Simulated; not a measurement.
# DyS2Cs, a composed functional: a self-consistent calculation at fixed positions

Program: an electronic-structure code (development build), plane waves with its own PAW datasets. The cell is a known structure type with other elements put in, at an estimated volume. It was generated, and needn't be a real material.

## Input

Lengths are in Å, energies in eV and positions fractional. Keys for the starting density, mixing and convergence are left out.

```yaml
crystal:
  lattice:
    - [2.054517, 3.558525, 0.0]
    - [-2.054517, 3.558525, 0.0]
    - [0.0, -2.37235, 7.720461]
  atoms:
    - { symbol: Dy, position: [0.5, 0.5, 0.5] }
    - { symbol: S, position: [0.2312, 0.2312, 0.6936] }
    - { symbol: S, position: [0.7688, 0.7688, 0.3064] }
    - { symbol: Cs, position: [0.0, 0.0, 0.0] }
kpoints:
  mp_grid: { grid: [5, 5, 3], shift: [0.5, 0.5, 0.5] }
magnetization:
  spin_polarized: false
scf:
  occupations: { method: methfessel_paxton, width: 0.0676 }
  lower_state_search: "off"
hamiltonian:
  pseudopotentials: { kind: paw }
  xc:
    exchange: { pbe: { weight: 1.0, kappa: 0.841, mu: 0.1795 } }
    correlation: lda
basis:
  ecutwfc: 420
```

## Result

- Free energy: -18153.4930 eV per cell, -4538.3733 eV per atom (its zero depends on the PAW datasets)
- Energy extrapolated to zero smearing: -18153.4901 eV per cell
- Valence electrons: 41
- k-points at the start of the run: 24
- Spin: not polarised

Electrons near each atom are the smooth valence density's integral over a sphere (radii in Å: Dy 1.40, S 1.32, Cs 1.40). The spheres may overlap, only waves up to 11 Å⁻¹ are summed, and the values aren't ionic charges.

| Atom | Electrons |
|---|---|
| Dy 1 | 17.81 |
| S 2 | 5.39 |
| S 3 | 5.39 |
| Cs 4 | 6.75 |

Long-wave Fourier components of the smooth valence density, as the integral over the cell of the density times exp(-iG·r), in electrons:

| h k l | d, Å | Re | Im |
|---|---|---|---|
| 0 0 1 | 7.721 | -14.6 | 0.00 |
| 0 0 2 | 3.860 | 13.3 | 0.00 |
| 1 1 -1 | 3.517 | -9.14 | 0.00 |
| 0 1 0 | 3.517 | -9.14 | 0.00 |
| 1 0 0 | 3.517 | -9.14 | 0.00 |
| 0 1 -1 | 3.402 | 11.1 | 0.00 |
| 1 1 0 | 3.402 | 11.1 | 0.00 |
| 1 0 -1 | 3.402 | 11.1 | 0.00 |
| 1 1 -2 | 3.032 | 20.8 | 0.00 |
| 0 1 1 | 3.032 | 20.8 | 0.00 |
| 1 0 1 | 3.032 | 20.8 | 0.00 |
| 0 1 -2 | 2.822 | -6.79 | 0.00 |
| 1 1 1 | 2.822 | -6.80 | 0.00 |
| 1 0 -2 | 2.822 | -6.79 | 0.00 |

A later search on this cell and these settings reached a state 10.0 meV per atom lower, so the state above isn't the ground state. Spin polarisation was switched off, and a magnetic state may lie much lower.
